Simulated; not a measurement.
# WCl, HSE06: a self-consistent calculation at fixed positions

Program: an electronic-structure code (development build), plane waves with its own PAW datasets. The cell is a known structure type with other elements put in, at an estimated volume. It was generated, and needn't be a real material.

## Input

Lengths are in Å, energies in eV and positions fractional. Keys for the starting density, mixing and convergence are left out.

```yaml
crystal:
  lattice:
    - [-2.792634, 2.970296, 0.0]
    - [2.792634, 0.0, 3.170167]
    - [2.792634, 2.970296, 0.0]
  atoms:
    - { symbol: W, position: [0.0, 0.0, 0.0] }
    - { symbol: Cl, position: [0.5, 0.0, 0.5] }
kpoints:
  mp_grid: { grid: [3, 3, 3], shift: [0, 0, 0] }
magnetization:
  spin_polarized: false
scf:
  occupations: { method: fermi_dirac }
hamiltonian:
  pseudopotentials: { kind: paw }
  xc: hse06
basis:
  ecutwfc: 420
```

## Result

The hybrid ran on the mesh above. Its free energy and density were then corrected to a 5×6×5 mesh, by adding the change that a PBE run showed between the two meshes.

- Free energy: -11459.0972 eV per cell, -5729.5486 eV per atom (its zero depends on the PAW datasets)
- Valence electrons: 21
- k-points at the start of the run: 8
- Spin: not polarised

Electrons near each atom are the smooth valence density's integral over a sphere (radii in Å: W 1.40, Cl 1.28). The spheres may overlap, only waves up to 11 Å⁻¹ are summed, and the values aren't ionic charges.

| Atom | Electrons |
|---|---|
| W 1 | 11.81 |
| Cl 2 | 6.15 |

Long-wave Fourier components of the smooth valence density, as its integral over the cell times exp(-iG·r), in electrons:

| h k l | d, Å | Re | Im |
|---|---|---|---|
| 0 0 1 | 3.425 | 4.25 | 0.00 |
| 0 1 1 | 3.425 | 4.25 | 0.00 |
| 1 0 0 | 3.425 | 4.25 | 0.00 |
| 1 -1 0 | 3.425 | 4.25 | 0.00 |
| 0 1 0 | 3.170 | 11.2 | 0.00 |
| 1 0 1 | 2.970 | 10.4 | 0.00 |
| 1 -1 -1 | 2.793 | 9.81 | 0.00 |
| 1 1 1 | 2.167 | 6.48 | 0.00 |
| 1 -1 1 | 2.167 | 6.48 | 0.00 |
| 1 -2 -1 | 2.095 | 6.09 | 0.00 |
| 1 0 -1 | 2.095 | 6.08 | 0.00 |
| 0 1 2 | 2.035 | 5.68 | 0.00 |
| 2 -1 0 | 2.035 | 5.68 | 0.00 |
| 0 1 -1 | 1.876 | 2.35 | 0.00 |

A later search on this cell and these settings reached a state 48 meV per atom lower, so the state above isn't the ground state.
